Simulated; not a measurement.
# Cl2O2Sc2, PBE: a self-consistent calculation at fixed positions

Program: an electronic-structure code (development build), plane waves with its own PAW datasets. The cell is a known structure type with other elements put in, at an estimated volume, with no exact symmetry. It was generated, and needn't be a real material.

## Input

Lengths are in Å, energies in eV and positions fractional. Keys for the starting density, mixing and convergence are left out.

```yaml
crystal:
  lattice:
    - [3.48710231, -0.03295882, 0.03030081]
    - [-0.03670734, 3.81902092, -0.08704137]
    - [0.07424823, -0.19150376, 8.58406016]
  atoms:
    - { symbol: Cl, position: [0.225892, 0.224443, 0.173051] }
    - { symbol: Cl, position: [0.753658, 0.733825, 0.828313] }
    - { symbol: O, position: [0.756801, 0.756652, 0.460233] }
    - { symbol: O, position: [0.209159, 0.254881, 0.525085] }
    - { symbol: Sc, position: [0.751541, 0.270279, 0.402291] }
    - { symbol: Sc, position: [0.253694, 0.786948, 0.610203] }
kpoints:
  mp_grid: { grid: [5, 5, 2], shift: [0.0, 0.5, 0.5] }
magnetization:
  spin_polarized: false
scf:
  occupations: { method: cold, width: 0.0851 }
  lower_state_search: "off"
hamiltonian:
  pseudopotentials: { kind: paw }
  xc: pbe
basis:
  ecutwfc: 420
```

## Result

- Free energy: -7577.5713 eV per cell, -1262.9286 eV per atom (its zero depends on the PAW datasets)
- Energy extrapolated to zero smearing: -7577.5713 eV per cell
- Valence electrons: 48
- k-points at the start of the run: 25
- Spin: not polarised

Electrons near each atom are the smooth valence density's integral over a sphere (radii in Å: Cl 1.28, O 0.95, Sc 1.40). The spheres may overlap, only waves up to 11 Å⁻¹ are summed, and the values aren't ionic charges.

| Atom | Electrons |
|---|---|
| Cl 1 | 6.21 |
| Cl 2 | 6.21 |
| O 3 | 5.81 |
| O 4 | 5.83 |
| Sc 5 | 10.34 |
| Sc 6 | 9.92 |

Long-wave Fourier components of the smooth valence density, as its integral over the cell times exp(-iG·r), in electrons:

| h k l | d, Å | Re | Im |
|---|---|---|---|
| 0 0 1 | 8.577 | -21.1 | -0.02 |
| 0 0 2 | 4.288 | 8.18 | 0.59 |
| 0 1 0 | 3.816 | 1.06 | -0.12 |
| 0 1 -1 | 3.546 | 13.6 | 0.10 |
| 1 0 0 | 3.486 | 2.15 | 0.23 |
| 0 1 1 | 3.430 | -14.1 | 1.03 |
| 1 0 1 | 3.249 | 2.01 | -0.81 |
| 1 0 -1 | 3.211 | -4.06 | 0.07 |
| 0 1 -2 | 2.916 | -2.80 | 1.40 |
| 0 0 3 | 2.859 | -9.20 | -1.47 |
| 0 1 2 | 2.789 | 2.73 | -3.80 |
| 1 0 2 | 2.728 | -18.5 | 0.32 |
| 1 0 -2 | 2.683 | 19.9 | 1.09 |
| 1 -1 0 | 2.598 | 2.63 | -0.97 |

This state isn't known to be the ground state.
